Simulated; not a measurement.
# Ag2Al4O8, r2SCAN: a self-consistent calculation at fixed positions

Program: an electronic-structure code (development build), plane waves with its own PAW datasets. The cell is a known structure type with other elements put in, then strained and with its atoms displaced. It was generated, and needn't be a real material.

## Input

Lengths are in Å, energies in eV and positions fractional. Keys for the starting density, mixing and convergence are left out.

```yaml
crystal:
  lattice:
    - [-0.080113, 4.382095, 4.276184]
    - [4.210849, 0.004033, 4.192038]
    - [4.12328, 4.21038, 0.091602]
  atoms:
    - { symbol: Ag, position: [0.127835, 0.130589, 0.116462] }
    - { symbol: Ag, position: [0.862653, 0.87064, 0.883174] }
    - { symbol: Al, position: [0.508385, 0.502075, 0.508588] }
    - { symbol: Al, position: [0.993724, 0.494209, 0.502448] }
    - { symbol: Al, position: [0.492112, 0.540809, 0.990527] }
    - { symbol: Al, position: [0.480716, 0.999584, 0.520131] }
    - { symbol: O, position: [0.277048, 0.246748, 0.277222] }
    - { symbol: O, position: [0.279872, 0.736892, 0.76222] }
    - { symbol: O, position: [0.291127, 0.246449, 0.718858] }
    - { symbol: O, position: [0.750304, 0.285933, 0.725554] }
    - { symbol: O, position: [0.712866, 0.256754, 0.263772] }
    - { symbol: O, position: [0.745805, 0.726365, 0.72163] }
    - { symbol: O, position: [0.258841, 0.72248, 0.264955] }
    - { symbol: O, position: [0.743567, 0.783806, 0.257946] }
kpoints:
  mp_grid: { grid: [4, 4, 4], shift: [0.5, 0.0, 0.0] }
magnetization:
  spin_polarized: false
scf:
  occupations: { method: fermi_dirac }
  lower_state_search: "off"
hamiltonian:
  pseudopotentials: { kind: paw }
  xc: r2scan
basis:
  ecutwfc: 500
```

## Result

- Free energy: -21924.5801 eV per cell, -1566.0414 eV per atom (its zero depends on the PAW datasets)
- Energy extrapolated to zero smearing: -21924.4556 eV per cell
- Valence electrons: 98
- k-points at the start of the run: 32
- Spin: not polarised

Electrons near each atom are the smooth valence density's integral over a sphere (radii in Å: Ag 1.40, Al 1.40, O 0.95). The spheres may overlap, only waves up to 11 Å⁻¹ are summed, and the values aren't ionic charges.

| Atom | Electrons |
|---|---|
| Ag 1 | 18.56 |
| Ag 2 | 18.72 |
| Al 3 | 2.63 |
| Al 4 | 2.84 |
| Al 5 | 3.09 |
| Al 6 | 3.25 |
| O 7 | 5.78 |
| O 8 | 5.82 |
| O 9 | 5.84 |
| O 10 | 5.80 |
| O 11 | 5.73 |
| O 12 | 5.86 |
| O 13 | 5.78 |
| O 14 | 5.82 |

Long-wave Fourier components of the smooth valence density, as its integral over the cell times exp(-iG·r), in electrons:

| h k l | d, Å | Re | Im |
|---|---|---|---|
| 1 0 0 | 5.010 | 13.3 | 0.77 |
| 1 1 1 | 4.888 | -13.5 | -0.73 |
| 0 1 0 | 4.881 | 16.8 | 0.03 |
| 0 0 1 | 4.749 | 16.1 | 0.20 |
| 1 0 1 | 4.289 | 0.41 | -0.61 |
| 0 1 1 | 4.205 | 0.59 | -0.14 |
| 1 1 0 | 4.186 | -2.29 | 1.28 |
| 1 -1 0 | 3.064 | 25.6 | -0.66 |
| 2 1 1 | 3.060 | -26.5 | 0.57 |
| 1 2 1 | 2.971 | -25.4 | 2.05 |
| 1 0 -1 | 2.962 | 25.5 | 0.25 |
| 1 1 2 | 2.945 | -26.2 | -0.12 |
| 0 1 -1 | 2.935 | 25.3 | 3.65 |
| 2 0 1 | 2.635 | -17.3 | -1.19 |

This state isn't known to be the ground state.
